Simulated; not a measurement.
# NiFeP2O7, r2SCAN: a self-consistent calculation at fixed positions

Program: an electronic-structure code (development build), plane waves with its own PAW datasets. The cell is a known structure type with other elements put in, at an estimated volume, with no exact symmetry. It was generated, and needn't be a real material.

## Input

Lengths are in Å, energies in eV and positions fractional. Keys for the starting density, mixing and convergence are left out.

```yaml
crystal:
  lattice:
    - [1.68830184, -4.10266277, 0.0]
    - [2.57915384, 2.05161216, 4.07949156]
    - [-2.55647671, -2.05104962, 4.07949156]
  atoms:
    - { symbol: Ni, position: [0.7229, 0.9193, 0.5309] }
    - { symbol: Fe, position: [0.7262, 0.2909, 0.905] }
    - { symbol: P, position: [0.312, 0.403, 0.425] }
    - { symbol: P, position: [0.134, 0.809, 0.019] }
    - { symbol: O, position: [0.005, 0.249, 0.598] }
    - { symbol: O, position: [0.481, 0.265, 0.261] }
    - { symbol: O, position: [0.507, 0.54, 0.583] }
    - { symbol: O, position: [0.222, 0.533, 0.15] }
    - { symbol: O, position: [0.447, 0.995, 0.846] }
    - { symbol: O, position: [0.963, 0.659, 0.87] }
    - { symbol: O, position: [0.94, 0.973, 0.145] }
kpoints:
  mp_grid: { grid: [4, 4, 4], shift: [0.5, 0.0, 0.0] }
magnetization:
  spin_polarized: false
scf:
  occupations: { method: fermi_dirac }
  lower_state_search: "off"
hamiltonian:
  pseudopotentials: { kind: paw }
  xc: r2scan
basis:
  ecutwfc: 500
```

## Result

- Free energy: -15827.4426 eV per cell, -1438.8584 eV per atom (its zero depends on the PAW datasets)
- Energy extrapolated to zero smearing: -15827.3247 eV per cell
- Valence electrons: 86
- k-points at the start of the run: 32
- Spin: not polarised

Electrons near each atom are the smooth valence density's integral over a sphere (radii in Å: Ni 1.38, Fe 1.40, P 1.39, O 0.95). The spheres may overlap, only waves up to 11 Å⁻¹ are summed, and the values aren't ionic charges.

| Atom | Electrons |
|---|---|
| Ni 1 | 17.46 |
| Fe 2 | 15.94 |
| P 3 | 10.59 |
| P 4 | 10.20 |
| O 5 | 6.03 |
| O 6 | 6.09 |
| O 7 | 5.95 |
| O 8 | 6.05 |
| O 9 | 5.96 |
| O 10 | 6.07 |
| O 11 | 5.96 |

Long-wave Fourier components of the smooth valence density, as its integral over the cell times exp(-iG·r), in electrons:

| h k l | d, Å | Re | Im |
|---|---|---|---|
| 0 1 0 | 4.998 | 5.75 | -7.25 |
| 0 0 1 | 4.985 | -0.06 | 9.24 |
| 1 0 0 | 4.259 | -3.06 | 19.4 |
| 0 1 1 | 4.080 | -6.92 | -4.42 |
| 1 -1 0 | 3.666 | -2.97 | 8.58 |
| 1 0 1 | 3.665 | -5.65 | -6.25 |
| 0 1 -1 | 3.155 | -8.08 | -7.95 |
| 1 -1 1 | 2.963 | -19.3 | -33.8 |
| 1 1 1 | 2.949 | 24.8 | -4.35 |
| 1 -1 -1 | 2.944 | -21.3 | -12.0 |
| 1 1 0 | 2.938 | 4.20 | 18.1 |
| 1 0 -1 | 2.933 | 18.1 | -4.85 |
| 0 2 1 | 2.500 | -9.19 | -11.5 |
| 0 2 0 | 2.499 | 2.46 | 12.2 |

This state isn't known to be the ground state.
